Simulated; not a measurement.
# Pt4Tm2, PBE: a self-consistent calculation at fixed positions

Program: an electronic-structure code (development build), plane waves with its own PAW datasets. The cell is a known structure type with other elements put in, then strained and with its atoms displaced. It was generated, and needn't be a real material.

## Input

Lengths are in Å, energies in eV and positions fractional. Keys for the starting density, mixing and convergence are left out.

```yaml
crystal:
  lattice:
    - [0.007024, 3.725775, 3.717037]
    - [3.739752, -0.03291, 3.756972]
    - [3.697719, 3.723677, 0.009123]
  atoms:
    - { symbol: Pt, position: [0.61954, 0.629191, 0.662106], spin: 0.0 }
    - { symbol: Pt, position: [0.118174, 0.62372, 0.679557], spin: 0.0 }
    - { symbol: Pt, position: [0.580973, 0.691397, 0.098996], spin: 0.0 }
    - { symbol: Pt, position: [0.676415, 0.160499, 0.540168], spin: 0.0 }
    - { symbol: Tm, position: [0.999163, 0.003413, 0.986393], spin: 2.0 }
    - { symbol: Tm, position: [0.311851, 0.19574, 0.241683], spin: 2.0 }
kpoints:
  mp_grid: { grid: [4, 4, 4], shift: [0.5, 0.5, 0.5] }
magnetization:
  spin_polarized: true
scf:
  occupations: { method: fermi_dirac, width: 0.1355 }
hamiltonian:
  pseudopotentials: { kind: paw }
  xc: pbe
basis:
  ecutwfc: 420
```

## Result

- Free energy: -75919.8435 eV per cell, -12653.3073 eV per atom (its zero depends on the PAW datasets)
- Energy extrapolated to zero smearing: -75919.4333 eV per cell
- Valence electrons: 118
- k-points at the start of the run: 32
- Spin: collinear
- Total spin moment of the cell: about 2.9 μB

Electrons near each atom are the smooth valence density's integral over a sphere (radii in Å: Pt 1.40, Tm 1.40). The spheres may overlap, only waves up to 11 Å⁻¹ are summed, and the values aren't ionic charges. The spin moments are the program's own, from other spheres that don't overlap.

| Atom | Electrons | Spin moment, μB |
|---|---|---|
| Pt 1 | 17.35 | 0.02 |
| Pt 2 | 17.26 | 0.03 |
| Pt 3 | 17.43 | 0.03 |
| Pt 4 | 17.21 | 0.03 |
| Tm 5 | 21.05 | 1.41 |
| Tm 6 | 21.09 | 1.43 |

Long-wave Fourier components of the smooth valence density, as its integral over the cell times exp(-iG·r), in electrons:

| h k l | d, Å | Re | Im |
|---|---|---|---|
| 0 1 0 | 4.351 | 7.80 | 3.18 |
| 1 1 1 | 4.300 | -1.63 | 0.93 |
| 1 0 0 | 4.289 | -6.73 | 2.18 |
| 0 0 1 | 4.286 | 4.11 | 2.76 |
| 1 0 1 | 3.741 | -0.60 | 6.12 |
| 1 1 0 | 3.732 | 4.38 | -1.18 |
| 0 1 1 | 3.715 | -6.92 | -5.53 |
| 0 1 -1 | 2.653 | 31.8 | 19.7 |
| 1 2 1 | 2.650 | 27.6 | 3.88 |
| 1 -1 0 | 2.648 | 23.1 | -2.00 |
| 2 1 1 | 2.631 | 27.2 | -0.52 |
| 1 1 2 | 2.624 | 26.6 | 4.62 |
| 1 0 -1 | 2.616 | 24.5 | -16.6 |
| 1 -1 1 | 2.268 | 19.0 | -11.3 |

This state isn't known to be the ground state. An open f shell has many self-consistent states, and a run often ends in a higher one.
